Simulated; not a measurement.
# Bi2Ta2Re, PBE: a self-consistent calculation at fixed positions

Program: an electronic-structure code (development build), plane waves with its own PAW datasets. The cell is a known structure type with other elements put in, at an estimated volume. It was generated, and needn't be a real material.

## Input

Lengths are in Å, energies in eV and positions fractional. Keys for the starting density, mixing and convergence are left out.

```yaml
crystal:
  lattice:
    - [3.849943, 0.0, 0.0]
    - [-1.924971, 3.334154, 0.0]
    - [-1.924971, 1.111385, 8.939019]
  atoms:
    - { symbol: Bi, position: [0.39806, 0.60194, 0.19418] }
    - { symbol: Bi, position: [0.60194, 0.39806, 0.80582] }
    - { symbol: Ta, position: [0.2116, 0.7884, 0.6348] }
    - { symbol: Ta, position: [0.7884, 0.2116, 0.3652] }
    - { symbol: Re, position: [0.0, 0.0, 0.0] }
kpoints:
  mp_grid: { grid: [5, 5, 2], shift: [0.0, 0.0, 0.0] }
magnetization:
  spin_polarized: false
scf:
  occupations: { method: fermi_dirac, width: 0.0654 }
  lower_state_search: "off"
hamiltonian:
  pseudopotentials: { kind: paw }
  xc: pbe
basis:
  ecutwfc: 420
```

## Result

- Free energy: -55517.2050 eV per cell, -11103.4410 eV per atom (its zero depends on the PAW datasets)
- Energy extrapolated to zero smearing: -55517.1482 eV per cell
- Valence electrons: 71
- k-points at the start of the run: 18
- Spin: not polarised

Electrons near each atom are the smooth valence density's integral over a sphere (radii in Å: Bi 1.40, Ta 1.40, Re 1.40). The spheres may overlap, only waves up to 11 Å⁻¹ are summed, and the values aren't ionic charges.

| Atom | Electrons |
|---|---|
| Bi 1 | 13.28 |
| Bi 2 | 13.28 |
| Ta 3 | 11.04 |
| Ta 4 | 11.04 |
| Re 5 | 13.52 |

Long-wave Fourier components of the smooth valence density, as its integral over the cell times exp(-iG·r), in electrons:

| h k l | d, Å | Re | Im |
|---|---|---|---|
| 0 0 1 | 8.939 | 7.61 | 0.00 |
| 0 0 2 | 4.470 | -7.52 | 0.00 |
| 1 0 0 | 3.309 | -1.43 | 0.00 |
| 0 1 0 | 3.309 | -1.43 | 0.00 |
| 1 -1 -1 | 3.309 | -1.43 | 0.00 |
| 1 0 -1 | 3.236 | 1.26 | 0.00 |
| 1 -1 0 | 3.236 | 1.26 | 0.00 |
| 0 1 1 | 3.236 | 1.26 | 0.00 |
| 0 1 -1 | 2.985 | 2.38 | 0.00 |
| 1 0 1 | 2.985 | 2.38 | 0.00 |
| 1 -1 -2 | 2.985 | 2.39 | 0.00 |
| 0 0 3 | 2.980 | 5.16 | 0.00 |
| 0 1 2 | 2.832 | 33.7 | 0.00 |
| 1 0 -2 | 2.832 | 33.7 | 0.00 |

This state isn't known to be the ground state.
